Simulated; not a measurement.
# ScSi8C9, r2SCAN: a self-consistent calculation at fixed positions

Program: an electronic-structure code (development build), plane waves with its own PAW datasets. The cell is a slab in vacuum. It was generated, and needn't be a real material.

## Input

Lengths are in Å, energies in eV and positions fractional. Keys for the starting density, mixing and convergence are left out.

```yaml
crystal:
  lattice:
    - [9.32652384, 0.0, 0.0]
    - [-4.66326192, 8.07700658, 0.0]
    - [0.0, 0.0, 12.0]
  atoms:
    - { symbol: Sc, position: [0.0, 0.0, 0.5] }
    - { symbol: Si, position: [0.0, 0.333333333, 0.5] }
    - { symbol: Si, position: [0.0, 0.666666667, 0.5] }
    - { symbol: Si, position: [0.333333333, 0.0, 0.5] }
    - { symbol: Si, position: [0.333333333, 0.333333333, 0.5] }
    - { symbol: Si, position: [0.333333333, 0.666666667, 0.5] }
    - { symbol: Si, position: [0.666666667, 0.0, 0.5] }
    - { symbol: Si, position: [0.666666667, 0.333333333, 0.5] }
    - { symbol: Si, position: [0.666666667, 0.666666667, 0.5] }
    - { symbol: C, position: [0.109895223, 0.219790446, 0.5], spin: 0.3333 }
    - { symbol: C, position: [0.111111111, 0.555555556, 0.5] }
    - { symbol: C, position: [0.109895223, 0.890104777, 0.5], spin: 0.3333 }
    - { symbol: C, position: [0.444444444, 0.222222222, 0.5] }
    - { symbol: C, position: [0.444444444, 0.555555556, 0.5] }
    - { symbol: C, position: [0.444444444, 0.888888889, 0.5] }
    - { symbol: C, position: [0.777777778, 0.222222222, 0.5] }
    - { symbol: C, position: [0.777777778, 0.555555556, 0.5] }
    - { symbol: C, position: [0.780209554, 0.890104777, 0.5], spin: 0.3333 }
kpoints:
  mp_grid: { grid: [3, 3, 1], shift: [0.0, 0.0, 0.0] }
magnetization:
  spin_polarized: true
scf:
  occupations: { method: fermi_dirac }
hamiltonian:
  pseudopotentials: { kind: paw }
  xc: r2scan
basis:
  ecutwfc: 500
```

## Result

- Free energy: -9507.1624 eV per cell, -528.1757 eV per atom (its zero depends on the PAW datasets)
- Energy extrapolated to zero smearing: -9507.0692 eV per cell
- Valence electrons: 79
- k-points at the start of the run: 3
- Spin: collinear
- Total spin moment of the cell: about 0.7 μB

Electrons near each atom are the smooth valence density's integral over a sphere (radii in Å: Sc 1.40, Si 1.40, C 1.06). The spheres may overlap, only waves up to 11 Å⁻¹ are summed, and the values aren't ionic charges. The spin moments are the program's own, from other spheres that don't overlap.

| Atom | Electrons | Spin moment, μB |
|---|---|---|
| Sc 1 | 11.31 | 0.07 |
| Si 2 | 4.34 | 0.00 |
| Si 3 | 4.34 | 0.00 |
| Si 4 | 4.34 | 0.00 |
| Si 5 | 4.34 | 0.00 |
| Si 6 | 4.34 | 0.00 |
| Si 7 | 4.34 | 0.00 |
| Si 8 | 4.36 | 0.00 |
| Si 9 | 4.34 | 0.00 |
| C 10 | 4.27 | 0.09 |
| C 11 | 4.19 | 0.02 |
| C 12 | 4.27 | 0.09 |
| C 13 | 4.20 | 0.01 |
| C 14 | 4.19 | 0.02 |
| C 15 | 4.19 | 0.02 |
| C 16 | 4.20 | 0.01 |
| C 17 | 4.20 | 0.01 |
| C 18 | 4.27 | 0.09 |

Long-wave Fourier components of the smooth valence density, as its integral over the cell times exp(-iG·r), in electrons:

| h k l | d, Å | Re | Im |
|---|---|---|---|
| 0 0 1 | 12.000 | -74.9 | 0.00 |
| 0 1 0 | 8.077 | 6.77 | -0.01 |
| 1 0 0 | 8.077 | 6.77 | 0.01 |
| 1 -1 0 | 8.077 | 6.77 | -0.01 |
| 0 1 1 | 6.701 | -6.71 | 0.01 |
| 0 1 -1 | 6.701 | -6.71 | 0.01 |
| 1 0 1 | 6.701 | -6.71 | -0.01 |
| 1 0 -1 | 6.701 | -6.71 | -0.01 |
| 1 -1 1 | 6.701 | -6.71 | 0.01 |
| 1 -1 -1 | 6.701 | -6.71 | 0.01 |
| 0 0 2 | 6.000 | 64.3 | 0.00 |
| 0 1 2 | 4.816 | 6.50 | -0.01 |
| 0 1 -2 | 4.816 | 6.50 | -0.01 |
| 1 0 2 | 4.816 | 6.50 | 0.01 |

This state isn't known to be the ground state.
